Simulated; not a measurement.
# Mn2VGa, r2SCAN: a self-consistent calculation at fixed positions

Program: an electronic-structure code (development build), plane waves with its own PAW datasets. The cell is strained, with displaced atoms. It was generated, and needn't be a real material.

## Input

Lengths are in Å, energies in eV and positions fractional. Keys for the starting density, mixing and convergence are left out.

```yaml
crystal:
  lattice:
    - [0.008179, 3.069631, 3.129498]
    - [3.121776, 0.010978, 3.126699]
    - [3.147664, 3.09272, -0.01491]
  atoms:
    - { symbol: Mn, position: [0.237436, 0.267303, 0.248271] }
    - { symbol: Mn, position: [0.773806, 0.714122, 0.733502] }
    - { symbol: V, position: [0.501479, 0.50218, 0.486685] }
    - { symbol: Ga, position: [0.032638, 0.976356, 0.997401] }
kpoints:
  mp_grid: { grid: [5, 5, 5], shift: [0.0, 0.0, 0.0] }
magnetization:
  spin_polarized: false
scf:
  occupations: { method: fermi_dirac }
  lower_state_search: "off"
hamiltonian:
  pseudopotentials: { kind: paw }
  xc: r2scan
basis:
  ecutwfc: 500
```

## Result

- Free energy: -14513.5554 eV per cell, -3628.3889 eV per atom (its zero depends on the PAW datasets)
- Energy extrapolated to zero smearing: -14513.4601 eV per cell
- Valence electrons: 56
- k-points at the start of the run: 63
- Spin: not polarised

Electrons near each atom are the smooth valence density's integral over a sphere (radii in Å: Mn 1.40, V 1.40, Ga 1.40). The spheres may overlap, only waves up to 11 Å⁻¹ are summed, and the values aren't ionic charges.

| Atom | Electrons |
|---|---|
| Mn 1 | 14.41 |
| Mn 2 | 14.40 |
| V 3 | 12.05 |
| Ga 4 | 12.16 |

Long-wave Fourier components of the smooth valence density, as the integral over the cell of the density times exp(-iG·r), in electrons:

| h k l | d, Å | Re | Im |
|---|---|---|---|
| 0 0 1 | 3.620 | -0.44 | -0.69 |
| 1 1 1 | 3.597 | 2.92 | -0.78 |
| 1 0 0 | 3.584 | 3.06 | -2.04 |
| 0 1 0 | 3.580 | -3.34 | 1.38 |
| 1 1 0 | 3.135 | -3.50 | -1.22 |
| 0 1 1 | 3.131 | -3.03 | -0.28 |
| 1 0 1 | 3.075 | -3.61 | -1.57 |
| 1 0 -1 | 2.222 | 29.8 | -3.73 |
| 1 2 1 | 2.209 | 29.3 | 3.28 |
| 1 1 2 | 2.206 | 29.7 | 2.94 |
| 0 1 -1 | 2.200 | 29.8 | 0.39 |
| 2 1 1 | 2.191 | 29.6 | -0.75 |
| 1 -1 0 | 2.182 | 28.6 | -3.98 |
| 0 1 2 | 1.894 | 4.90 | 1.03 |

This state isn't known to be the ground state. Spin polarisation was switched off, and a magnetic state may lie much lower.
